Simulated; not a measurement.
# SrGaHSi, PBE0: a self-consistent calculation at fixed positions

Program: an electronic-structure code (development build), plane waves with its own PAW datasets. The cell is strained, with displaced atoms. It was generated, and needn't be a real material.

## Input

Lengths are in Å, energies in eV and positions fractional. Keys for the starting density, mixing and convergence are left out.

```yaml
crystal:
  lattice:
    - [1.998434, 3.498121, -0.001247]
    - [-2.041147, 3.522781, -0.006521]
    - [0.0063, -0.005357, 4.838201]
  atoms:
    - { symbol: Sr, position: [0.002945, 0.992861, 0.011251] }
    - { symbol: Ga, position: [0.707547, 0.658181, 0.530773] }
    - { symbol: H, position: [0.644934, 0.641663, 0.877212] }
    - { symbol: Si, position: [0.255024, 0.369008, 0.450231] }
kpoints:
  mp_grid: { grid: [3, 3, 2], shift: [0, 0, 0] }
magnetization:
  spin_polarized: false
scf:
  occupations: { method: fermi_dirac, width: 0.0344 }
hamiltonian:
  pseudopotentials: { kind: paw }
  xc: pbe0
basis:
  ecutwfc: 420
```

## Result

The hybrid ran on the mesh above. Its free energy and density were then corrected to a 5×5×4 mesh, by adding the change that a PBE run showed between the two meshes.

- Free energy: -7982.4853 eV per cell, -1995.6213 eV per atom (its zero depends on the PAW datasets)
- Valence electrons: 28
- k-points at the start of the run: 10
- Spin: not polarised

Electrons near each atom are the smooth valence density's integral over a sphere (radii in Å: Sr 1.40, Ga 1.40, H 0.66, Si 1.40). The spheres may overlap, only waves up to 11 Å⁻¹ are summed, and the values aren't ionic charges.

| Atom | Electrons |
|---|---|
| Sr 1 | 8.09 |
| Ga 2 | 12.54 |
| H 3 | 0.71 |
| Si 4 | 3.83 |

Long-wave Fourier components of the smooth valence density, as its integral over the cell times exp(-iG·r), in electrons:

| h k l | d, Å | Re | Im |
|---|---|---|---|
| 0 0 1 | 4.838 | -5.61 | 1.43 |
| 0 1 0 | 3.520 | -1.61 | 7.88 |
| 1 1 0 | 3.510 | -2.46 | -6.82 |
| 1 0 0 | 3.483 | 2.32 | 8.25 |
| 0 1 -1 | 2.851 | 11.4 | -4.70 |
| 1 1 -1 | 2.844 | 8.62 | 6.79 |
| 0 1 1 | 2.842 | 7.29 | -7.32 |
| 1 1 1 | 2.838 | 12.5 | 4.14 |
| 1 0 1 | 2.828 | 3.88 | -8.13 |
| 1 0 -1 | 2.825 | 8.54 | -6.05 |
| 0 0 2 | 2.419 | 11.1 | -2.61 |
| 1 2 0 | 2.036 | 9.80 | -0.67 |
| 1 -1 0 | 2.020 | 9.35 | -2.30 |
| 2 1 0 | 2.014 | 8.92 | -2.87 |

This state isn't known to be the ground state.
